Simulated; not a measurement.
# Nd2NO3Al, PBE: a self-consistent calculation at fixed positions

Program: an electronic-structure code (development build), plane waves with its own PAW datasets. The cell is strained, with displaced atoms. It was generated, and needn't be a real material.

## Input

Lengths are in Å, energies in eV and positions fractional. Keys for the starting density, mixing and convergence are left out.

```yaml
crystal:
  lattice:
    - [-0.02903, 3.772479, -0.018352]
    - [3.753809, -0.02903, -0.013985]
    - [1.88604, 1.90276, -6.355608]
  atoms:
    - { symbol: Nd, position: [0.655904, 0.634281, 0.706383] }
    - { symbol: "N", position: [0.16608, 0.159199, 0.659939] }
    - { symbol: O, position: [0.514559, 0.005056, 0.97351] }
    - { symbol: O, position: [0.999645, 0.514123, 0.983282] }
    - { symbol: Al, position: [0.001638, 0.99089, 0.996796] }
    - { symbol: O, position: [0.839631, 0.828097, 0.330726] }
    - { symbol: Nd, position: [0.362236, 0.370329, 0.272533] }
kpoints:
  mp_grid: { grid: [5, 5, 3], shift: [0.0, 0.0, 0.0] }
magnetization:
  spin_polarized: false
scf:
  occupations: { method: fermi_dirac }
  lower_state_search: "off"
hamiltonian:
  pseudopotentials: { kind: paw }
  xc: pbe
basis:
  ecutwfc: 420
```

## Result

- Free energy: -17293.3957 eV per cell, -2470.4851 eV per atom (its zero depends on the PAW datasets)
- Energy extrapolated to zero smearing: -17292.8364 eV per cell
- Valence electrons: 54
- k-points at the start of the run: 38
- Spin: not polarised

Electrons near each atom are the smooth valence density's integral over a sphere (radii in Å: Nd 1.40, N 1.02, O 0.95, Al 1.40). The spheres may overlap, only waves up to 11 Å⁻¹ are summed, and the values aren't ionic charges.

| Atom | Electrons |
|---|---|
| Nd 1 | 11.52 |
| N 2 | 4.74 |
| O 3 | 5.80 |
| O 4 | 5.81 |
| Al 5 | 3.66 |
| O 6 | 5.63 |
| Nd 7 | 11.52 |

Long-wave Fourier components of the smooth valence density, as its integral over the cell times exp(-iG·r), in electrons:

| h k l | d, Å | Re | Im |
|---|---|---|---|
| 0 0 1 | 6.339 | 3.23 | 0.35 |
| 1 0 1 | 3.625 | -5.49 | -0.71 |
| 0 1 1 | 3.606 | -4.16 | -0.33 |
| 1 0 0 | 3.606 | -4.13 | 1.73 |
| 0 1 0 | 3.592 | -5.46 | 1.48 |
| 0 0 2 | 3.170 | -7.11 | 1.43 |
| 1 0 2 | 2.828 | 3.31 | 0.43 |
| 0 1 2 | 2.817 | 3.56 | 1.40 |
| 1 0 -1 | 2.800 | 3.62 | -0.31 |
| 0 1 -1 | 2.796 | 2.99 | -0.92 |
| 1 -1 0 | 2.681 | 10.4 | -1.07 |
| 1 1 1 | 2.640 | 10.2 | 0.04 |
| 1 -1 1 | 2.471 | -12.3 | -2.04 |
| 1 -1 -1 | 2.468 | -13.8 | 2.43 |

This state isn't known to be the ground state.
